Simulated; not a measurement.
# Sn8Ag12La4, a composed functional: a self-consistent calculation at fixed positions

Program: an electronic-structure code (development build), plane waves with its own PAW datasets. The cell is a crystal's, with a point defect. It was generated, and needn't be a real material.

## Input

Lengths are in Å, energies in eV and positions fractional. Keys for the starting density, mixing and convergence are left out.

```yaml
crystal:
  lattice:
    - [8.969018, 5.131265, -0.038854]
    - [-3.015467, 5.175941, 0.005875]
    - [2.940438, 5.143646, 9.748025]
  atoms:
    - { symbol: Sn, position: [0.159476, 0.49864, 0.004695] }
    - { symbol: Sn, position: [0.672373, 0.001884, 0.000615] }
    - { symbol: Sn, position: [0.428372, 0.763664, 0.499704] }
    - { symbol: Sn, position: [0.913596, 0.246461, 0.497329] }
    - { symbol: Sn, position: [0.331278, 0.992649, 0.992065] }
    - { symbol: Sn, position: [0.064522, 0.742014, 0.510725] }
    - { symbol: Ag, position: [0.833943, 0.490465, 0.996252] }
    - { symbol: Sn, position: [0.582958, 0.239985, 0.504644] }
    - { symbol: La, position: [0.999454, 0.004167, 0.991701] }
    - { symbol: La, position: [0.50236, 0.489713, 0.00163] }
    - { symbol: La, position: [0.233947, 0.245386, 0.499842] }
    - { symbol: La, position: [0.752791, 0.7541, 0.496077] }
    - { symbol: Ag, position: [0.124794, 0.635919, 0.243778] }
    - { symbol: Ag, position: [0.627183, 0.143693, 0.240479] }
    - { symbol: Ag, position: [0.380516, 0.879008, 0.748047] }
    - { symbol: Ag, position: [0.872676, 0.364417, 0.75042] }
    - { symbol: Ag, position: [0.128581, 0.11391, 0.248115] }
    - { symbol: Ag, position: [0.63103, 0.631668, 0.244405] }
    - { symbol: Ag, position: [0.384984, 0.392561, 0.745881] }
    - { symbol: Ag, position: [0.872561, 0.880854, 0.751935] }
    - { symbol: Ag, position: [0.378813, 0.87158, 0.254225] }
    - { symbol: Ag, position: [0.127052, 0.617399, 0.750495] }
    - { symbol: Ag, position: [0.867169, 0.367342, 0.257397] }
    - { symbol: Sn, position: [0.638936, 0.14058, 0.740686] }
kpoints:
  mp_grid: { grid: [2, 3, 2], shift: [0.0, 0.5, 0.0] }
magnetization:
  spin_polarized: false
scf:
  occupations: { method: fermi_dirac }
  lower_state_search: "off"
hamiltonian:
  pseudopotentials: { kind: paw }
  xc: { exchange: r2scan, correlation: pbe }
basis:
  ecutwfc: 500
```

## Result

- Free energy: -164607.7985 eV per cell, -6858.6583 eV per atom (its zero depends on the PAW datasets)
- Energy extrapolated to zero smearing: -164607.5464 eV per cell
- Valence electrons: 384
- k-points at the start of the run: 8
- Spin: not polarised

Electrons near each atom are the smooth valence density's integral over a sphere (radii in Å: Sn 1.40, Ag 1.40, La 1.40). The spheres may overlap, only waves up to 11 Å⁻¹ are summed, and the values aren't ionic charges.

| Atom | Electrons |
|---|---|
| Sn 1 | 12.20 |
| Sn 2 | 12.26 |
| Sn 3 | 12.21 |
| Sn 4 | 12.28 |
| Sn 5 | 12.21 |
| Sn 6 | 12.23 |
| Ag 7 | 18.00 |
| Sn 8 | 12.24 |
| La 9 | 8.07 |
| La 10 | 8.08 |
| La 11 | 8.08 |
| La 12 | 8.14 |
| Ag 13 | 18.02 |
| Ag 14 | 18.03 |
| Ag 15 | 18.06 |
| Ag 16 | 18.08 |
| Ag 17 | 18.01 |
| Ag 18 | 18.00 |
| Ag 19 | 18.03 |
| Ag 20 | 18.05 |
| Ag 21 | 17.99 |
| Ag 22 | 17.99 |
| Ag 23 | 18.02 |
| Sn 24 | 12.29 |

Long-wave Fourier components of the smooth valence density, as its integral over the cell times exp(-iG·r), in electrons:

| h k l | d, Å | Re | Im |
|---|---|---|---|
| 0 0 1 | 9.764 | 5.21 | -3.20 |
| 1 0 0 | 9.161 | 7.00 | 7.44 |
| 1 0 1 | 9.105 | 5.91 | 6.68 |
| 0 1 1 | 5.730 | -8.95 | -5.13 |
| 0 1 0 | 5.724 | -6.85 | 1.23 |
| 1 0 -1 | 5.526 | -0.09 | -0.76 |
| 1 0 2 | 5.489 | 1.56 | 11.2 |
| 1 -1 0 | 5.200 | -80.4 | -3.57 |
| 2 0 1 | 5.166 | -92.5 | 4.80 |
| 1 1 1 | 5.165 | -73.8 | -2.17 |
| 0 0 2 | 4.882 | -66.2 | -3.95 |
| 1 -1 -1 | 4.600 | 1.68 | -9.02 |
| 2 0 0 | 4.581 | -2.53 | 8.74 |
| 1 -1 1 | 4.579 | -7.67 | -0.34 |

This state isn't known to be the ground state.
